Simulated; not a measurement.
# K2Sb2Mn2, r2SCAN: a self-consistent calculation at fixed positions

Program: an electronic-structure code (development build), plane waves with its own PAW datasets. The cell is strained, with displaced atoms. It was generated, and needn't be a real material.

## Input

Lengths are in Å, energies in eV and positions fractional. Keys for the starting density, mixing and convergence are left out.

```yaml
crystal:
  lattice:
    - [4.650126, 0.057753, -0.005236]
    - [0.057753, 4.661484, 0.030155]
    - [-0.009185, 0.052904, 8.233771]
  atoms:
    - { symbol: K, position: [0.028969, 0.50267, 0.637831] }
    - { symbol: K, position: [0.488208, 0.947461, 0.378278] }
    - { symbol: Sb, position: [0.031389, 0.5012, 0.198477] }
    - { symbol: Sb, position: [0.517174, 0.990191, 0.796714] }
    - { symbol: Mn, position: [0.999907, 0.97202, 0.00859] }
    - { symbol: Mn, position: [0.461403, 0.441249, 0.992743] }
kpoints:
  mp_grid: { grid: [4, 4, 3], shift: [0.5, 0.0, 0.0] }
magnetization:
  spin_polarized: false
scf:
  occupations: { method: methfessel_paxton, width: 0.0931 }
  lower_state_search: "off"
hamiltonian:
  pseudopotentials: { kind: paw }
  xc: r2scan
basis:
  ecutwfc: 500
```

## Result

- Free energy: -23887.6555 eV per cell, -3981.2759 eV per atom (its zero depends on the PAW datasets)
- Energy extrapolated to zero smearing: -23887.6562 eV per cell
- Valence electrons: 78
- k-points at the start of the run: 24
- Spin: not polarised

Electrons near each atom are the smooth valence density's integral over a sphere (radii in Å: K 1.40, Sb 1.40, Mn 1.40). The spheres may overlap, only waves up to 11 Å⁻¹ are summed, and the values aren't ionic charges.

| Atom | Electrons |
|---|---|
| K 1 | 7.85 |
| K 2 | 7.85 |
| Sb 3 | 13.16 |
| Sb 4 | 13.14 |
| Mn 5 | 14.02 |
| Mn 6 | 14.07 |

Long-wave Fourier components of the smooth valence density, as its integral over the cell times exp(-iG·r), in electrons:

| h k l | d, Å | Re | Im |
|---|---|---|---|
| 0 0 1 | 8.233 | 25.8 | 0.58 |
| 0 1 0 | 4.660 | 0.28 | 0.74 |
| 1 0 0 | 4.649 | 0.11 | -5.82 |
| 0 0 2 | 4.117 | 5.07 | -0.67 |
| 0 1 1 | 4.078 | 1.15 | 7.39 |
| 1 0 -1 | 4.053 | 3.64 | 10.7 |
| 1 0 1 | 4.044 | -1.36 | -15.0 |
| 0 1 -1 | 4.033 | -0.98 | -14.4 |
| 1 1 0 | 3.333 | -9.81 | 9.65 |
| 1 -1 0 | 3.251 | -7.81 | 2.38 |
| 0 1 2 | 3.105 | -0.02 | 16.0 |
| 1 1 1 | 3.097 | 19.4 | 8.48 |
| 1 0 -2 | 3.086 | 1.62 | 20.6 |
| 1 1 -1 | 3.081 | 21.3 | 10.4 |

This state isn't known to be the ground state.
